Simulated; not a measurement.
# S2KCr, HSE06: a self-consistent calculation at fixed positions

Program: an electronic-structure code (development build), plane waves with its own PAW datasets. The cell is strained, with displaced atoms. It was generated, and needn't be a real material.

## Input

Lengths are in Å, energies in eV and positions fractional. Keys for the starting density, mixing and convergence are left out.

```yaml
crystal:
  lattice:
    - [3.581149, 0.084463, -0.03675]
    - [-1.717427, 2.973511, 0.086945]
    - [-0.12041, -1.856134, 7.176863]
  atoms:
    - { symbol: S, position: [0.399228, 0.488704, 0.84349] }
    - { symbol: S, position: [0.771955, 0.433883, 0.136085] }
    - { symbol: K, position: [0.474789, 0.00564, 0.508962] }
    - { symbol: Cr, position: [0.003399, 0.939804, 0.988966], spin: 3.0 }
kpoints:
  mp_grid: { grid: [4, 4, 2], shift: [0, 0, 0] }
magnetization:
  spin_polarized: true
scf:
  occupations: { method: fermi_dirac, width: 0.0177 }
hamiltonian:
  pseudopotentials: { kind: paw }
  xc: hse06
basis:
  ecutwfc: 420
```

## Result

The hybrid ran on the mesh above. Its free energy and density were then corrected to a 6×6×3 mesh, by adding the change that a PBE run showed between the two meshes.

- Free energy: -6722.8700 eV per cell, -1680.7175 eV per atom (its zero depends on the PAW datasets)
- Valence electrons: 35
- k-points at the start of the run: 20
- Spin: collinear
- Total spin moment of the cell: about 3.0 μB

Electrons near each atom are the smooth valence density's integral over a sphere (radii in Å: S 1.32, K 1.40, Cr 1.40). The spheres may overlap, only waves up to 11 Å⁻¹ are summed, and the values aren't ionic charges. The spin moments are the program's own, from other spheres that don't overlap.

| Atom | Electrons | Spin moment, μB |
|---|---|---|
| S 1 | 5.76 | -0.02 |
| S 2 | 5.69 | -0.05 |
| K 3 | 7.88 | 0.01 |
| Cr 4 | 14.13 | 2.46 |

Long-wave Fourier components of the smooth valence density, as its integral over the cell times exp(-iG·r), in electrons:

| h k l | d, Å | Re | Im |
|---|---|---|---|
| 0 0 1 | 7.216 | 11.4 | 1.75 |
| 0 0 2 | 3.608 | 14.0 | 0.53 |
| 1 0 0 | 3.112 | 2.49 | 0.08 |
| 1 0 -1 | 3.015 | 9.99 | 3.30 |
| 1 -1 0 | 3.000 | 4.52 | -5.47 |
| 0 1 -1 | 2.964 | 1.48 | 2.32 |
| 0 1 0 | 2.935 | 8.53 | 2.04 |
| 1 -1 1 | 2.872 | 11.0 | -0.15 |
| 1 0 1 | 2.723 | 15.4 | -0.15 |
| 1 -1 -1 | 2.679 | 14.8 | -5.75 |
| 0 1 -2 | 2.582 | 14.2 | 2.52 |
| 1 0 -2 | 2.538 | 1.84 | -0.56 |
| 0 1 1 | 2.526 | 0.70 | 3.16 |
| 1 -1 2 | 2.427 | 1.08 | -0.33 |

This state isn't known to be the ground state. A hybrid can settle in a wrong state on a partly filled d or f shell, so these values are doubtful.
